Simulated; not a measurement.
# Sn4O8, a composed functional: a self-consistent calculation at fixed positions

Program: an electronic-structure code (development build), plane waves with its own PAW datasets. The cell is a known structure type with other elements put in, at an estimated volume, with no exact symmetry. It was generated, and needn't be a real material.

## Input

Lengths are in Å, energies in eV and positions fractional. Keys for the starting density, mixing and convergence are left out.

```yaml
crystal:
  lattice:
    - [4.85290555, 0.06964904, 0.14701294]
    - [0.06964904, 4.82886594, 0.18959124]
    - [0.19774402, 0.25501472, 6.61133938]
  atoms:
    - { symbol: Sn, position: [0.00077, 0.016757, 0.999097] }
    - { symbol: Sn, position: [0.010725, 0.988401, 0.50855] }
    - { symbol: Sn, position: [0.516484, 0.51445, 0.269184] }
    - { symbol: Sn, position: [0.505296, 0.50704, 0.745711] }
    - { symbol: O, position: [0.306507, 0.318662, 0.974623] }
    - { symbol: O, position: [0.315437, 0.29739, 0.494213] }
    - { symbol: O, position: [0.234242, 0.808655, 0.256334] }
    - { symbol: O, position: [0.201275, 0.817606, 0.760917] }
    - { symbol: O, position: [0.738701, 0.701997, 0.990135] }
    - { symbol: O, position: [0.697019, 0.690512, 0.482225] }
    - { symbol: O, position: [0.825962, 0.200948, 0.249765] }
    - { symbol: O, position: [0.802958, 0.184558, 0.73612] }
kpoints:
  mp_grid: { grid: [4, 4, 3], shift: [0.0, 0.0, 0.0] }
magnetization:
  spin_polarized: false
scf:
  occupations: { method: fermi_dirac, width: 0.1356 }
  lower_state_search: "off"
hamiltonian:
  pseudopotentials: { kind: paw }
  xc: { exchange: { rpbe: 0.51, rpw86: 0.49 }, correlation: lyp }
basis:
  ecutwfc: 420
```

## Result

- Free energy: -28768.7286 eV per cell, -2397.3941 eV per atom (its zero depends on the PAW datasets)
- Energy extrapolated to zero smearing: -28768.7184 eV per cell
- Valence electrons: 104
- k-points at the start of the run: 26
- Spin: not polarised

Electrons near each atom are the smooth valence density's integral over a sphere (radii in Å: Sn 1.40, O 0.95). The spheres may overlap, only waves up to 11 Å⁻¹ are summed, and the values aren't ionic charges.

| Atom | Electrons |
|---|---|
| Sn 1 | 12.48 |
| Sn 2 | 12.44 |
| Sn 3 | 12.71 |
| Sn 4 | 12.55 |
| O 5 | 5.74 |
| O 6 | 5.75 |
| O 7 | 5.75 |
| O 8 | 5.77 |
| O 9 | 5.68 |
| O 10 | 5.79 |
| O 11 | 5.73 |
| O 12 | 5.76 |

Long-wave Fourier components of the smooth valence density, as its integral over the cell times exp(-iG·r), in electrons:

| h k l | d, Å | Re | Im |
|---|---|---|---|
| 0 0 1 | 6.588 | -2.07 | 1.17 |
| 1 0 0 | 4.845 | 0.24 | 0.49 |
| 0 1 0 | 4.817 | 0.51 | 1.03 |
| 0 1 1 | 4.038 | 2.18 | 0.25 |
| 1 0 1 | 4.017 | 4.07 | 0.95 |
| 1 0 -1 | 3.799 | 1.96 | -0.59 |
| 0 1 -1 | 3.754 | -0.14 | -1.83 |
| 1 1 0 | 3.460 | 38.9 | -3.93 |
| 1 -1 0 | 3.373 | 38.9 | -0.54 |
| 0 0 2 | 3.294 | -0.08 | 4.48 |
| 1 1 1 | 3.193 | -5.56 | 1.39 |
| 1 -1 -1 | 3.018 | -2.04 | 0.15 |
| 1 -1 1 | 2.987 | -0.09 | 2.97 |
| 1 1 -1 | 2.948 | 1.31 | 0.22 |

This state isn't known to be the ground state.
